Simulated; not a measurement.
# Si2Ca2I2, r2SCAN: a self-consistent calculation at fixed positions

Program: an electronic-structure code (development build), plane waves with its own PAW datasets. The cell is a known structure type with other elements put in, at an estimated volume. It was generated, and needn't be a real material.

## Input

Lengths are in Å, energies in eV and positions fractional. Keys for the starting density, mixing and convergence are left out.

```yaml
crystal:
  lattice:
    - [4.897937, 0.0, 0.0]
    - [0.0, 4.897937, 0.0]
    - [0.0, 0.0, 8.39144]
  atoms:
    - { symbol: Si, position: [0.0, 0.5, 0.706] }
    - { symbol: Si, position: [0.5, 0.0, 0.294] }
    - { symbol: Ca, position: [0.0, 0.5, 0.169] }
    - { symbol: Ca, position: [0.5, 0.0, 0.831] }
    - { symbol: I, position: [0.0, 0.0, 0.0] }
    - { symbol: I, position: [0.5, 0.5, 0.0] }
kpoints:
  mp_grid: { grid: [4, 4, 2], shift: [0.5, 0.5, 0.0] }
magnetization:
  spin_polarized: false
scf:
  occupations: { method: fermi_dirac }
  lower_state_search: "off"
hamiltonian:
  pseudopotentials: { kind: paw }
  xc: r2scan
basis:
  ecutwfc: 500
```

## Result

- Free energy: -19973.9381 eV per cell, -3328.9897 eV per atom (its zero depends on the PAW datasets)
- Energy extrapolated to zero smearing: -19973.8173 eV per cell
- Valence electrons: 62
- k-points at the start of the run: 6
- Spin: not polarised

Electrons near each atom are the smooth valence density's integral over a sphere (radii in Å: Si 1.40, Ca 1.40, I 1.40). The spheres may overlap, only waves up to 11 Å⁻¹ are summed, and the values aren't ionic charges.

| Atom | Electrons |
|---|---|
| Si 1 | 2.69 |
| Si 2 | 2.69 |
| Ca 3 | 8.58 |
| Ca 4 | 8.58 |
| I 5 | 15.35 |
| I 6 | 15.35 |

Long-wave Fourier components of the smooth valence density, as its integral over the cell times exp(-iG·r), in electrons:

| h k l | d, Å | Re | Im |
|---|---|---|---|
| 0 0 1 | 8.391 | 38.2 | 0.00 |
| 0 1 1 | 4.230 | 0.00 | 8.32 |
| 0 1 -1 | 4.230 | 0.00 | -8.32 |
| 1 0 1 | 4.230 | 0.00 | -8.32 |
| 1 0 -1 | 4.230 | 0.00 | 8.32 |
| 0 0 2 | 4.196 | 14.7 | 0.00 |
| 1 1 0 | 3.463 | 7.73 | 0.00 |
| 1 -1 0 | 3.463 | 7.73 | 0.00 |
| 1 1 1 | 3.201 | 16.1 | 0.00 |
| 1 1 -1 | 3.201 | 16.1 | 0.00 |
| 1 -1 1 | 3.201 | 16.1 | 0.00 |
| 1 -1 -1 | 3.201 | 16.1 | 0.00 |
| 0 1 2 | 3.186 | 0.00 | 11.3 |
| 0 1 -2 | 3.186 | 0.00 | -11.3 |

This state isn't known to be the ground state.
